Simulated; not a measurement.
# Cr4Te4, PBE: a self-consistent calculation at fixed positions

Program: an electronic-structure code (development build), plane waves with its own PAW datasets. The cell is strained, with displaced atoms. It was generated, and needn't be a real material.

## Input

Lengths are in Å, energies in eV and positions fractional. Keys for the starting density, mixing and convergence are left out.

```yaml
crystal:
  lattice:
    - [5.821993, 3.401732, 0.055185]
    - [-1.889931, 3.313859, -0.05098]
    - [0.081235, -0.043186, 5.899755]
  atoms:
    - { symbol: Cr, position: [0.006563, 0.969362, 0.990245] }
    - { symbol: Cr, position: [0.507469, 0.504652, 0.007225] }
    - { symbol: Cr, position: [0.993567, 0.01282, 0.496801] }
    - { symbol: Cr, position: [0.495548, 0.498608, 0.487925] }
    - { symbol: Te, position: [0.177687, 0.506223, 0.249384] }
    - { symbol: Te, position: [0.671842, 0.007346, 0.265064] }
    - { symbol: Te, position: [0.330971, 0.99977, 0.753782] }
    - { symbol: Te, position: [0.822865, 0.504141, 0.75215] }
kpoints:
  mp_grid: { grid: [3, 5, 3], shift: [0.0, 0.0, 0.0] }
magnetization:
  spin_polarized: false
scf:
  occupations: { method: fermi_dirac }
  lower_state_search: "off"
hamiltonian:
  pseudopotentials: { kind: paw }
  xc: pbe
basis:
  ecutwfc: 420
```

## Result

- Free energy: -41427.5012 eV per cell, -5178.4376 eV per atom (its zero depends on the PAW datasets)
- Energy extrapolated to zero smearing: -41427.2002 eV per cell
- Valence electrons: 120
- k-points at the start of the run: 23
- Spin: not polarised

Electrons near each atom are the smooth valence density's integral over a sphere (radii in Å: Cr 1.40, Te 1.40). The spheres may overlap, only waves up to 11 Å⁻¹ are summed, and the values aren't ionic charges.

| Atom | Electrons |
|---|---|
| Cr 1 | 13.47 |
| Cr 2 | 13.51 |
| Cr 3 | 13.48 |
| Cr 4 | 13.58 |
| Te 5 | 14.32 |
| Te 6 | 14.35 |
| Te 7 | 14.30 |
| Te 8 | 14.32 |

Long-wave Fourier components of the smooth valence density, as its integral over the cell times exp(-iG·r), in electrons:

| h k l | d, Å | Re | Im |
|---|---|---|---|
| 1 0 0 | 6.742 | -1.11 | 0.33 |
| 0 0 1 | 5.898 | -0.73 | -0.95 |
| 1 0 1 | 4.476 | -0.03 | 0.46 |
| 1 0 -1 | 4.403 | 0.96 | -2.95 |
| 0 1 0 | 3.814 | -0.25 | 1.66 |
| 2 0 0 | 3.371 | 16.6 | -0.16 |
| 1 1 0 | 3.335 | 21.8 | 1.33 |
| 1 -1 0 | 3.304 | 20.5 | -1.53 |
| 0 1 -1 | 3.242 | -0.60 | 1.47 |
| 0 1 1 | 3.164 | -1.51 | 4.74 |
| 0 0 2 | 2.949 | 0.24 | 4.51 |
| 2 0 1 | 2.948 | -29.7 | -2.43 |
| 1 1 -1 | 2.922 | -32.5 | 1.52 |
| 1 -1 1 | 2.922 | 32.4 | -4.75 |

This state isn't known to be the ground state.
